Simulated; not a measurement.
# Zn2Al4F8, r2SCAN: a self-consistent calculation at fixed positions

Program: an electronic-structure code (development build), plane waves with its own PAW datasets. The cell is a known structure type with other elements put in, at an estimated volume. It was generated, and needn't be a real material.

## Input

Lengths are in Å, energies in eV and positions fractional. Keys for the starting density, mixing and convergence are left out.

```yaml
crystal:
  lattice:
    - [0.0, 4.304687, 4.304687]
    - [4.304687, 0.0, 4.304687]
    - [4.304687, 4.304687, 0.0]
  atoms:
    - { symbol: Zn, position: [0.125, 0.125, 0.125] }
    - { symbol: Zn, position: [0.875, 0.875, 0.875] }
    - { symbol: Al, position: [0.5, 0.5, 0.5] }
    - { symbol: Al, position: [0.0, 0.5, 0.5] }
    - { symbol: Al, position: [0.5, 0.5, 0.0] }
    - { symbol: Al, position: [0.5, 0.0, 0.5] }
    - { symbol: F, position: [0.2641, 0.2641, 0.2641] }
    - { symbol: F, position: [0.2923, 0.7359, 0.7359] }
    - { symbol: F, position: [0.2641, 0.2641, 0.7077] }
    - { symbol: F, position: [0.7359, 0.2923, 0.7359] }
    - { symbol: F, position: [0.7077, 0.2641, 0.2641] }
    - { symbol: F, position: [0.7359, 0.7359, 0.7359] }
    - { symbol: F, position: [0.2641, 0.7077, 0.2641] }
    - { symbol: F, position: [0.7359, 0.7359, 0.2923] }
kpoints:
  mp_grid: { grid: [4, 4, 4], shift: [0.0, 0.0, 0.0] }
magnetization:
  spin_polarized: false
scf:
  occupations: { method: fermi_dirac }
  lower_state_search: "off"
hamiltonian:
  pseudopotentials: { kind: paw }
  xc: r2scan
basis:
  ecutwfc: 500
```

## Result

- Free energy: -15284.6769 eV per cell, -1091.7626 eV per atom (its zero depends on the PAW datasets)
- Energy extrapolated to zero smearing: -15284.6023 eV per cell
- Valence electrons: 92
- k-points at the start of the run: 8
- Spin: not polarised

Electrons near each atom are the smooth valence density's integral over a sphere (radii in Å: Zn 1.40, Al 1.40, F 0.96). The spheres may overlap, only waves up to 11 Å⁻¹ are summed, and the values aren't ionic charges.

| Atom | Electrons |
|---|---|
| Zn 1 | 11.49 |
| Zn 2 | 11.49 |
| Al 3 | 2.56 |
| Al 4 | 2.56 |
| Al 5 | 2.56 |
| Al 6 | 2.56 |
| F 7 | 6.81 |
| F 8 | 6.81 |
| F 9 | 6.81 |
| F 10 | 6.81 |
| F 11 | 6.81 |
| F 12 | 6.81 |
| F 13 | 6.81 |
| F 14 | 6.81 |

Long-wave Fourier components of the smooth valence density, as its integral over the cell times exp(-iG·r), in electrons:

| h k l | d, Å | Re | Im |
|---|---|---|---|
| 0 0 1 | 4.971 | 5.03 | 0.00 |
| 0 1 0 | 4.971 | 5.03 | 0.00 |
| 1 0 0 | 4.971 | 5.03 | 0.00 |
| 1 1 1 | 4.971 | -5.03 | 0.00 |
| 0 1 -1 | 3.044 | 18.4 | 0.00 |
| 1 0 -1 | 3.044 | 18.4 | 0.00 |
| 1 1 2 | 3.044 | -18.4 | 0.00 |
| 1 2 1 | 3.044 | -18.4 | 0.00 |
| 1 -1 0 | 3.044 | 18.4 | 0.00 |
| 2 1 1 | 3.044 | -18.4 | 0.00 |
| 0 1 2 | 2.596 | -9.41 | 0.00 |
| 0 2 1 | 2.596 | -9.41 | 0.00 |
| 1 0 2 | 2.596 | -9.41 | 0.00 |
| 1 1 -1 | 2.596 | 9.41 | 0.00 |

This state isn't known to be the ground state.
